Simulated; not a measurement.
# CrFeF5, r2SCAN +U: a self-consistent calculation at fixed positions

Program: an electronic-structure code (development build), plane waves with its own PAW datasets. The cell is a known structure type with other elements put in, at an estimated volume. It was generated, and needn't be a real material.

## Input

Lengths are in Å, energies in eV and positions fractional. Keys for the starting density, mixing and convergence are left out.

```yaml
crystal:
  lattice:
    - [0.0, 0.0, 3.48336213]
    - [3.57283029, -3.00996662, 1.74168056]
    - [3.57283029, 3.00996662, -1.74168056]
  atoms:
    - { symbol: Cr, position: [0.0, 0.0, 0.0] }
    - { symbol: Fe, position: [0.0, 0.5, 0.5] }
    - { symbol: F, position: [0.0, 0.74, 0.74] }
    - { symbol: F, position: [0.0, 0.26, 0.26] }
    - { symbol: F, position: [0.5, 0.5, 0.5] }
    - { symbol: F, position: [0.71, 0.79, 0.21] }
    - { symbol: F, position: [0.29, 0.21, 0.79] }
kpoints:
  mp_grid: { grid: [6, 4, 4], shift: [0.5, 0.5, 0.5] }
magnetization:
  spin_polarized: false
scf:
  occupations: { method: fermi_dirac }
  lower_state_search: "off"
hamiltonian:
  pseudopotentials: { kind: paw }
  xc: r2scan
  hubbard:
    projectors: all-electron-ortho-atomic
    sites:
      - { species: Cr, l: d, u_eff: 1.56 }
      - { species: Fe, l: d, u_eff: 2.53 }
basis:
  ecutwfc: 500
```

## Result

- Free energy: -11913.5235 eV per cell, -1701.9319 eV per atom (its zero depends on the PAW datasets)
- Energy extrapolated to zero smearing: -11913.4663 eV per cell
- Valence electrons: 65
- k-points at the start of the run: 30
- Spin: not polarised

Electrons near each atom are the smooth valence density's integral over a sphere (radii in Å: Cr 1.40, Fe 1.40, F 0.96). The spheres may overlap, only waves up to 11 Å⁻¹ are summed, and the values aren't ionic charges.

| Atom | Electrons |
|---|---|
| Cr 1 | 13.54 |
| Fe 2 | 19.26 |
| F 3 | 6.87 |
| F 4 | 6.87 |
| F 5 | 6.93 |
| F 6 | 6.84 |
| F 7 | 6.84 |

Eigenvalues of the Hubbard occupation matrices (for one spin):

- Cr 1 3d: 0.11 0.13 0.17 0.78 0.98
- Fe 2 3d: 0.20 0.20 0.82 0.96 0.98

Long-wave Fourier components of the smooth valence density, as its integral over the cell times exp(-iG·r), in electrons:

| h k l | d, Å | Re | Im |
|---|---|---|---|
| 0 0 1 | 4.604 | -6.15 | 0.00 |
| 0 1 0 | 4.604 | -6.15 | 0.00 |
| 0 1 1 | 3.573 | 28.4 | 0.00 |
| 1 0 -1 | 3.131 | -8.37 | 0.00 |
| 1 1 0 | 3.131 | -8.37 | 0.00 |
| 1 1 -1 | 3.015 | 23.3 | 0.00 |
| 1 0 0 | 3.015 | 23.3 | 0.00 |
| 0 1 -1 | 3.010 | 27.4 | 0.00 |
| 1 2 0 | 2.304 | 1.22 | 0.00 |
| 1 0 -2 | 2.304 | 1.22 | 0.00 |
| 1 1 1 | 2.304 | 1.22 | 0.00 |
| 1 -1 -1 | 2.304 | 1.22 | 0.00 |
| 0 0 2 | 2.302 | 4.61 | 0.00 |
| 0 2 0 | 2.302 | 4.61 | 0.00 |

This state isn't known to be the ground state.
